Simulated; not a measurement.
# DyF6Cr, r2SCAN: a self-consistent calculation at fixed positions

Program: an electronic-structure code (development build), plane waves with its own PAW datasets. The cell is a known structure type with other elements put in, then strained and with its atoms displaced. It was generated, and needn't be a real material.

## Input

Lengths are in Å, energies in eV and positions fractional. Keys for the starting density, mixing and convergence are left out.

```yaml
crystal:
  lattice:
    - [3.598599, 2.069181, 2.323989]
    - [-3.58685, 2.060947, 2.313119]
    - [-0.001256, -4.205166, 2.385867]
  atoms:
    - { symbol: Dy, position: [0.55046, 0.505962, 0.579859] }
    - { symbol: F, position: [0.261894, 0.928315, 0.208792] }
    - { symbol: F, position: [0.243109, 0.258184, 0.866154] }
    - { symbol: F, position: [0.8729, 0.260964, 0.264018] }
    - { symbol: F, position: [0.75935, 0.138064, 0.746284] }
    - { symbol: F, position: [0.093605, 0.723641, 0.724455] }
    - { symbol: F, position: [0.679838, 0.742118, 0.124239] }
    - { symbol: Cr, position: [0.988516, 0.018142, 0.957165] }
kpoints:
  mp_grid: { grid: [4, 4, 4], shift: [0.0, 0.5, 0.5] }
magnetization:
  spin_polarized: false
scf:
  occupations: { method: cold, width: 0.0824 }
hamiltonian:
  pseudopotentials: { kind: paw }
  xc: r2scan
basis:
  ecutwfc: 500
```

## Result

- Free energy: -18859.9501 eV per cell, -2357.4938 eV per atom (its zero depends on the PAW datasets)
- Energy extrapolated to zero smearing: -18859.9354 eV per cell
- Valence electrons: 76
- k-points at the start of the run: 32
- Spin: not polarised

Electrons near each atom are the smooth valence density's integral over a sphere (radii in Å: Dy 1.40, F 0.96, Cr 1.40). The spheres may overlap, only waves up to 11 Å⁻¹ are summed, and the values aren't ionic charges.

| Atom | Electrons |
|---|---|
| Dy 1 | 17.56 |
| F 2 | 6.74 |
| F 3 | 6.84 |
| F 4 | 6.73 |
| F 5 | 6.91 |
| F 6 | 6.76 |
| F 7 | 6.70 |
| Cr 8 | 16.11 |

Long-wave Fourier components of the smooth valence density, as its integral over the cell times exp(-iG·r), in electrons:

| h k l | d, Å | Re | Im |
|---|---|---|---|
| 0 0 1 | 4.727 | 5.87 | 10.9 |
| 1 0 0 | 4.646 | 3.58 | 6.20 |
| 0 1 0 | 4.629 | 3.19 | -2.75 |
| 1 0 -1 | 3.616 | 16.6 | -4.50 |
| 0 1 -1 | 3.609 | 19.1 | 5.16 |
| 1 -1 0 | 3.593 | 19.0 | -0.78 |
| 1 0 1 | 3.076 | 18.6 | -4.56 |
| 0 1 1 | 3.070 | 24.8 | -6.38 |
| 1 1 0 | 3.036 | 23.1 | -8.35 |
| 1 -1 1 | 2.861 | 6.96 | 13.2 |
| 1 -1 -1 | 2.860 | 4.15 | -2.35 |
| 1 1 -1 | 2.840 | 7.76 | -8.32 |
| 0 0 2 | 2.364 | -6.07 | -8.10 |
| 1 1 1 | 2.341 | -21.9 | 6.77 |

This state isn't known to be the ground state.
